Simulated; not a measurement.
# AuF5Cu, a composed functional: a self-consistent calculation at fixed positions

Program: an electronic-structure code (development build), plane waves with its own PAW datasets. The cell is strained, with displaced atoms. It was generated, and needn't be a real material.

## Input

Lengths are in Å, energies in eV and positions fractional. Keys for the starting density, mixing and convergence are left out.

```yaml
crystal:
  lattice:
    - [5.633401, -0.04007, -0.059815]
    - [-0.003322, 4.918528, 0.017439]
    - [-0.604756, -1.087209, 3.503899]
  atoms:
    - { symbol: Au, position: [0.00664, 0.005747, 0.999418] }
    - { symbol: F, position: [0.135553, 0.259997, 0.798931] }
    - { symbol: F, position: [0.863567, 0.728712, 0.187757] }
    - { symbol: F, position: [0.498475, 0.492313, 0.497123] }
    - { symbol: F, position: [0.683998, 0.141672, 0.88422] }
    - { symbol: F, position: [0.308884, 0.850795, 0.1089] }
    - { symbol: Cu, position: [0.497885, 0.498424, 0.986076] }
kpoints:
  mp_grid: { grid: [2, 3, 4], shift: [0, 0, 0] }
magnetization:
  spin_polarized: false
scf:
  occupations: { method: fermi_dirac }
hamiltonian:
  pseudopotentials: { kind: paw }
  xc:
    exchange: hjs_pbesol
    correlation: pbesol
    exx: { coeff: 0.281, omega: 0.199 }
basis:
  ecutwfc: 420
```

## Result

The hybrid ran on the mesh above. Its free energy and density were then corrected to a 3×4×5 mesh, by adding the change that a PBEsol run showed between the two meshes.

- Free energy: -23659.4607 eV per cell, -3379.9230 eV per atom (its zero depends on the PAW datasets)
- Valence electrons: 73
- k-points at the start of the run: 14
- Spin: not polarised

Electrons near each atom are the smooth valence density's integral over a sphere (radii in Å: Au 1.40, F 0.96, Cu 1.40). The spheres may overlap, only waves up to 11 Å⁻¹ are summed, and the values aren't ionic charges.

| Atom | Electrons |
|---|---|
| Au 1 | 18.41 |
| F 2 | 6.80 |
| F 3 | 6.74 |
| F 4 | 6.75 |
| F 5 | 6.73 |
| F 6 | 6.76 |
| Cu 7 | 18.81 |

Long-wave Fourier components of the smooth valence density, as its integral over the cell times exp(-iG·r), in electrons:

| h k l | d, Å | Re | Im |
|---|---|---|---|
| 1 0 0 | 5.541 | -4.16 | -1.01 |
| 0 1 0 | 4.700 | -1.38 | -0.86 |
| 1 -1 0 | 3.696 | 31.5 | -0.52 |
| 0 0 1 | 3.501 | 35.0 | 1.62 |
| 1 1 0 | 3.482 | 30.1 | -0.38 |
| 0 1 -1 | 3.314 | -8.41 | 0.92 |
| 1 0 -1 | 3.235 | 1.09 | 0.73 |
| 1 1 -1 | 3.020 | 21.7 | -1.82 |
| 2 0 0 | 2.771 | 21.1 | -0.77 |
| 1 0 1 | 2.744 | 2.43 | -1.64 |
| 1 -1 1 | 2.696 | 5.13 | 1.11 |
| 0 1 1 | 2.479 | 19.1 | -0.17 |
| 2 -1 0 | 2.453 | 2.50 | -0.80 |
| 1 -1 -1 | 2.412 | 20.5 | -1.44 |

This state isn't known to be the ground state.
